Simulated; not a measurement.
# Cu2P4Ho, r2SCAN: a self-consistent calculation at fixed positions

Program: an electronic-structure code (development build), plane waves with its own PAW datasets. The cell is a crystal's, with a point defect. It was generated, and needn't be a real material.

## Input

Lengths are in Å, energies in eV and positions fractional. Keys for the starting density, mixing and convergence are left out.

```yaml
crystal:
  lattice:
    - [2.658025, 2.672787, 0.009921]
    - [2.655089, -2.669869, 0.0015]
    - [-0.020889, -0.01531, -9.745969]
  atoms:
    - { symbol: Cu, position: [0.260548, 0.25715, 0.504895] }
    - { symbol: Cu, position: [0.84524, 0.784441, 0.498113] }
    - { symbol: P, position: [0.249963, 0.282593, 0.992627] }
    - { symbol: P, position: [0.732133, 0.764236, 0.990819] }
    - { symbol: Ho, position: [0.785326, 0.250529, 0.217897] }
    - { symbol: P, position: [0.317373, 0.720572, 0.328449] }
    - { symbol: P, position: [0.799516, 0.297505, 0.66593] }
kpoints:
  mp_grid: { grid: [5, 5, 2], shift: [0.5, 0.0, 0.0] }
magnetization:
  spin_polarized: false
scf:
  occupations: { method: fermi_dirac }
  lower_state_search: standard
hamiltonian:
  pseudopotentials: { kind: paw }
  xc: r2scan
basis:
  ecutwfc: 500
```

## Result

- Free energy: -27627.7865 eV per cell, -3946.8266 eV per atom (its zero depends on the PAW datasets)
- Energy extrapolated to zero smearing: -27627.5780 eV per cell
- Valence electrons: 79
- k-points at the start of the run: 26
- Spin: not polarised

Electrons near each atom are the smooth valence density's integral over a sphere (radii in Å: Cu 1.40, P 1.39, Ho 1.40). The spheres may overlap, only waves up to 11 Å⁻¹ are summed, and the values aren't ionic charges.

| Atom | Electrons |
|---|---|
| Cu 1 | 18.65 |
| Cu 2 | 18.64 |
| P 3 | 4.23 |
| P 4 | 4.24 |
| Ho 5 | 18.96 |
| P 6 | 4.64 |
| P 7 | 4.17 |

Long-wave Fourier components of the smooth valence density, as its integral over the cell times exp(-iG·r), in electrons:

| h k l | d, Å | Re | Im |
|---|---|---|---|
| 0 0 1 | 9.746 | -28.2 | -18.7 |
| 0 0 2 | 4.873 | 21.1 | -6.82 |
| 1 0 0 | 3.769 | 10.7 | 12.3 |
| 0 1 0 | 3.765 | 1.12 | -15.6 |
| 1 0 -1 | 3.522 | -18.3 | 7.37 |
| 0 1 -1 | 3.513 | 7.66 | -2.43 |
| 0 1 1 | 3.511 | -12.4 | -2.80 |
| 1 0 1 | 3.509 | 3.81 | 3.59 |
| 0 0 3 | 3.249 | -30.2 | 13.3 |
| 1 0 -2 | 2.989 | -2.15 | -12.4 |
| 0 1 -2 | 2.981 | 12.1 | 11.6 |
| 0 1 2 | 2.978 | -6.64 | 12.1 |
| 1 0 2 | 2.974 | 11.2 | -16.3 |
| 1 -1 0 | 2.671 | 14.6 | -1.38 |

This state isn't known to be the ground state.
